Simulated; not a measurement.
# YPd2Si2LaBi2O4I, PBE: a self-consistent calculation at fixed positions

Program: an electronic-structure code (development build), plane waves with its own PAW datasets. The cell is a stack of two films. It was generated, and needn't be a real material.

## Input

Lengths are in Å, energies in eV and positions fractional. Keys for the starting density, mixing and convergence are left out.

```yaml
crystal:
  lattice:
    - [4.153379, -0.005013, 0.0597]
    - [0.005013, -4.075174, 0.054516]
    - [0.220536, -0.201389, 14.822625]
  atoms:
    - { symbol: "Y", position: [0.790414, 0.195126, 0.295716] }
    - { symbol: Pd, position: [0.772209, 0.743654, 0.128759] }
    - { symbol: Pd, position: [0.249807, 0.274509, 0.125632] }
    - { symbol: Si, position: [0.738247, 0.192746, 0.041241] }
    - { symbol: Si, position: [0.254994, 0.721141, 0.209659] }
    - { symbol: La, position: [0.393536, 0.225375, 0.744374] }
    - { symbol: Bi, position: [0.923385, 0.762505, 0.598707] }
    - { symbol: Bi, position: [0.948358, 0.737782, 0.908187] }
    - { symbol: O, position: [0.420137, 0.725893, 0.672037] }
    - { symbol: O, position: [0.845218, 0.209018, 0.670709] }
    - { symbol: O, position: [0.387226, 0.757708, 0.847787] }
    - { symbol: O, position: [0.877404, 0.219727, 0.857311] }
    - { symbol: I, position: [0.380554, 0.247465, 0.448794] }
kpoints:
  mp_grid: { grid: [4, 5, 2], shift: [0.5, 0.5, 0.5] }
magnetization:
  spin_polarized: false
scf:
  occupations: { method: fermi_dirac }
  lower_state_search: "off"
hamiltonian:
  pseudopotentials: { kind: paw }
  xc: pbe
basis:
  ecutwfc: 420
```

## Result

- Free energy: -59896.1224 eV per cell, -4607.3940 eV per atom (its zero depends on the PAW datasets)
- Energy extrapolated to zero smearing: -59896.0414 eV per cell
- Valence electrons: 137
- k-points at the start of the run: 20
- Spin: not polarised

Electrons near each atom are the smooth valence density's integral over a sphere (radii in Å: Y 1.40, Pd 1.40, Si 1.40, La 1.40, Bi 1.40, O 0.95, I 1.40). The spheres may overlap, only waves up to 11 Å⁻¹ are summed, and the values aren't ionic charges.

| Atom | Electrons |
|---|---|
| Y 1 | 8.84 |
| Pd 2 | 17.66 |
| Pd 3 | 17.61 |
| Si 4 | 3.57 |
| Si 5 | 3.75 |
| La 6 | 8.46 |
| Bi 7 | 12.71 |
| Bi 8 | 12.96 |
| O 9 | 5.69 |
| O 10 | 5.73 |
| O 11 | 5.71 |
| O 12 | 5.67 |
| I 13 | 15.18 |

Long-wave Fourier components of the smooth valence density, as its integral over the cell times exp(-iG·r), in electrons:

| h k l | d, Å | Re | Im |
|---|---|---|---|
| 0 0 1 | 14.814 | 12.1 | 1.42 |
| 0 0 2 | 7.407 | -5.62 | -21.7 |
| 0 0 3 | 4.938 | -21.2 | -8.72 |
| 1 0 0 | 4.152 | 6.22 | 4.09 |
| 0 1 0 | 4.074 | 2.89 | -4.42 |
| 1 0 1 | 4.029 | 11.1 | 9.46 |
| 1 0 -1 | 3.968 | 11.0 | 2.07 |
| 0 1 1 | 3.955 | -16.8 | 14.6 |
| 0 1 -1 | 3.901 | 10.9 | 10.1 |
| 0 0 4 | 3.704 | -39.5 | 12.9 |
| 1 0 2 | 3.668 | 7.32 | -8.06 |
| 0 1 2 | 3.611 | 8.08 | 6.79 |
| 1 0 -2 | 3.578 | -0.13 | 0.61 |
| 0 1 -2 | 3.530 | -12.5 | 0.78 |

This state isn't known to be the ground state.
